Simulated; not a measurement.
# In4O6, PBE: a self-consistent calculation at fixed positions

Program: an electronic-structure code (development build), plane waves with its own PAW datasets. The cell is strained, with displaced atoms. It was generated, and needn't be a real material.

## Input

Lengths are in Å, energies in eV and positions fractional. Keys for the starting density, mixing and convergence are left out.

```yaml
crystal:
  lattice:
    - [2.759024, 4.73042, 0.012364]
    - [-2.890227, 4.80617, 0.078959]
    - [-0.014968, -3.132387, 4.81051]
  atoms:
    - { symbol: In, position: [0.392771, 0.335274, 0.075871] }
    - { symbol: In, position: [0.174799, 0.151083, 0.448497] }
    - { symbol: In, position: [0.628002, 0.611677, 0.936385] }
    - { symbol: In, position: [0.839644, 0.877766, 0.566985] }
    - { symbol: O, position: [0.53045, 0.94541, 0.761395] }
    - { symbol: O, position: [0.25706, 0.542621, 0.745168] }
    - { symbol: O, position: [0.941094, 0.257652, 0.71933] }
    - { symbol: O, position: [0.417903, 0.072031, 0.249924] }
    - { symbol: O, position: [0.759855, 0.430105, 0.267135] }
    - { symbol: O, position: [0.04182, 0.79829, 0.264821] }
kpoints:
  mp_grid: { grid: [4, 4, 4], shift: [0.5, 0.0, 0.0] }
magnetization:
  spin_polarized: false
scf:
  occupations: { method: fermi_dirac }
  lower_state_search: "off"
hamiltonian:
  pseudopotentials: { kind: paw }
  xc: pbe
basis:
  ecutwfc: 420
```

## Result

- Free energy: -25794.2926 eV per cell, -2579.4293 eV per atom (its zero depends on the PAW datasets)
- Energy extrapolated to zero smearing: -25794.2923 eV per cell
- Valence electrons: 88
- k-points at the start of the run: 32
- Spin: not polarised

Electrons near each atom are the smooth valence density's integral over a sphere (radii in Å: In 1.40, O 0.95). The spheres may overlap, only waves up to 11 Å⁻¹ are summed, and the values aren't ionic charges.

| Atom | Electrons |
|---|---|
| In 1 | 11.68 |
| In 2 | 12.02 |
| In 3 | 11.65 |
| In 4 | 11.44 |
| O 5 | 5.66 |
| O 6 | 5.73 |
| O 7 | 5.65 |
| O 8 | 5.76 |
| O 9 | 5.71 |
| O 10 | 5.61 |

Long-wave Fourier components of the smooth valence density, as its integral over the cell times exp(-iG·r), in electrons:

| h k l | d, Å | Re | Im |
|---|---|---|---|
| 0 0 1 | 4.839 | -2.44 | 0.12 |
| 0 1 0 | 4.700 | 1.51 | -4.94 |
| 1 0 0 | 4.545 | -4.35 | -0.61 |
| 1 1 -1 | 4.504 | 2.66 | 0.04 |
| 1 0 -1 | 4.025 | -15.1 | 1.02 |
| 1 1 0 | 4.019 | -9.12 | -0.78 |
| 0 1 -1 | 4.015 | -12.4 | 2.09 |
| 0 1 1 | 2.963 | -23.5 | -0.83 |
| 1 0 1 | 2.881 | -23.4 | 0.90 |
| 1 1 -2 | 2.862 | -20.7 | -0.11 |
| 1 -1 0 | 2.823 | 16.9 | -3.94 |
| 1 2 -1 | 2.801 | 13.6 | 1.52 |
| 2 1 -1 | 2.738 | 14.0 | -0.77 |
| 1 1 1 | 2.501 | 3.58 | 0.00 |

This state isn't known to be the ground state.
